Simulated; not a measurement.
# Pt2, PBE: a self-consistent calculation at fixed positions

Program: an electronic-structure code (development build), plane waves with its own PAW datasets. The system is an isolated atom, molecule or cluster in a periodic box.

## Input

Lengths are in Å, energies in eV and positions fractional. Keys for the starting density, mixing and convergence are left out.

```yaml
crystal:
  lattice:
    - [9.956125, 0.0, 0.0]
    - [0.0, 9.211169, 0.0]
    - [0.0, 0.0, 8.000474]
  atoms:
    - { symbol: Pt, position: [0.290534, 0.084149, 0.397298] }
    - { symbol: Pt, position: [0.126672, 0.907287, 0.280164] }
kpoints:
  mp_grid: { grid: [1, 1, 1], shift: [0.0, 0.0, 0.0] }
magnetization:
  spin_polarized: false
scf:
  occupations: { method: fermi_dirac }
  lower_state_search: "off"
hamiltonian:
  pseudopotentials: { kind: paw }
  xc: pbe
basis:
  ecutwfc: 420
```

## Result

- Free energy: -25038.4878 eV per cell, -12519.2439 eV per atom (its zero depends on the PAW datasets)
- Energy extrapolated to zero smearing: -25038.2534 eV per cell
- Valence electrons: 36
- k-points at the start of the run: 1
- Spin: not polarised

Electrons near each atom are the smooth valence density's integral over a sphere (radii in Å: Pt 1.40). The spheres may overlap, only waves up to 11 Å⁻¹ are summed, and the values aren't ionic charges.

| Atom | Electrons |
|---|---|
| Pt 1 | 16.59 |
| Pt 2 | 16.59 |

Long-wave Fourier components of the smooth valence density, as its integral over the cell times exp(-iG·r), in electrons:

| h k l | d, Å | Re | Im |
|---|---|---|---|
| 1 0 0 | 9.956 | 7.67 | -28.8 |
| 0 1 0 | 9.211 | 28.9 | 0.78 |
| 0 0 1 | 8.001 | -16.4 | -26.3 |
| 1 1 0 | 6.761 | 4.48 | -15.2 |
| 1 -1 0 | 6.761 | 7.42 | -31.2 |
| 1 0 1 | 6.236 | -19.4 | 5.95 |
| 1 0 -1 | 6.236 | 21.3 | 22.7 |
| 0 1 1 | 6.040 | -9.70 | -16.5 |
| 0 1 -1 | 6.040 | -16.9 | 25.6 |
| 1 1 1 | 5.164 | -4.20 | 1.16 |
| 1 1 -1 | 5.164 | 15.2 | 17.1 |
| 1 -1 1 | 5.164 | -26.7 | 8.99 |
| 1 -1 -1 | 5.164 | 19.2 | 19.5 |
| 2 0 0 | 4.978 | -13.4 | -7.68 |

This state isn't known to be the ground state.
